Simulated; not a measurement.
# Eu3Sn4OSm, r2SCAN: a self-consistent calculation at fixed positions

Program: an electronic-structure code (development build), plane waves with its own PAW datasets. The cell is a stack of two films. It was generated, and needn't be a real material.

## Input

Lengths are in Å, energies in eV and positions fractional. Keys for the starting density, mixing and convergence are left out.

```yaml
crystal:
  lattice:
    - [4.913067, -0.084229, -0.145772]
    - [-0.084229, 4.811457, -0.061765]
    - [-0.319805, -0.135505, 10.879583]
  atoms:
    - { symbol: Eu, position: [0.620855, 0.150405, 0.12934] }
    - { symbol: Eu, position: [0.162041, 0.103517, 0.3719] }
    - { symbol: Eu, position: [0.681728, 0.682841, 0.383946] }
    - { symbol: Sn, position: [0.09593, 0.656655, 0.118769] }
    - { symbol: O, position: [0.680397, 0.136922, 0.386935] }
    - { symbol: Sm, position: [0.964942, 0.816901, 0.652692] }
    - { symbol: Sn, position: [0.498554, 0.302719, 0.642164] }
    - { symbol: Sn, position: [0.040936, 0.300508, 0.86561] }
    - { symbol: Sn, position: [0.464098, 0.798141, 0.875963] }
kpoints:
  mp_grid: { grid: [4, 4, 2], shift: [0.0, 0.5, 0.5] }
magnetization:
  spin_polarized: false
scf:
  occupations: { method: fermi_dirac, width: 0.0103 }
  lower_state_search: standard
hamiltonian:
  pseudopotentials: { kind: paw }
  xc: r2scan
basis:
  ecutwfc: 500
```

## Result

- Free energy: -59298.8424 eV per cell, -6588.7603 eV per atom (its zero depends on the PAW datasets)
- Energy extrapolated to zero smearing: -59298.8386 eV per cell
- Valence electrons: 129
- k-points at the start of the run: 16
- Spin: not polarised

Electrons near each atom are the smooth valence density's integral over a sphere (radii in Å: Eu 1.40, Sn 1.40, O 0.95, Sm 1.40). The spheres may overlap, only waves up to 11 Å⁻¹ are summed, and the values aren't ionic charges.

| Atom | Electrons |
|---|---|
| Eu 1 | 14.68 |
| Eu 2 | 14.78 |
| Eu 3 | 14.87 |
| Sn 4 | 12.20 |
| O 5 | 5.67 |
| Sm 6 | 13.71 |
| Sn 7 | 12.18 |
| Sn 8 | 12.15 |
| Sn 9 | 12.16 |

Long-wave Fourier components of the smooth valence density, as its integral over the cell times exp(-iG·r), in electrons:

| h k l | d, Å | Re | Im |
|---|---|---|---|
| 0 0 1 | 10.862 | -5.42 | -4.78 |
| 0 0 2 | 5.431 | -6.06 | 7.22 |
| 1 0 0 | 4.904 | -0.45 | 5.62 |
| 0 1 0 | 4.808 | 11.3 | -0.63 |
| 1 0 -1 | 4.573 | -6.10 | -10.4 |
| 0 1 -1 | 4.441 | -3.25 | 6.43 |
| 1 0 1 | 4.373 | 7.67 | -5.86 |
| 0 1 1 | 4.354 | -7.49 | -6.33 |
| 1 0 -2 | 3.753 | -6.53 | 1.60 |
| 0 1 -2 | 3.649 | -0.55 | -3.43 |
| 0 0 3 | 3.621 | 6.96 | -16.3 |
| 0 1 2 | 3.553 | -2.41 | 7.10 |
| 1 0 2 | 3.536 | 1.02 | 0.13 |
| 1 -1 0 | 3.496 | 0.82 | -7.36 |

This state isn't known to be the ground state.
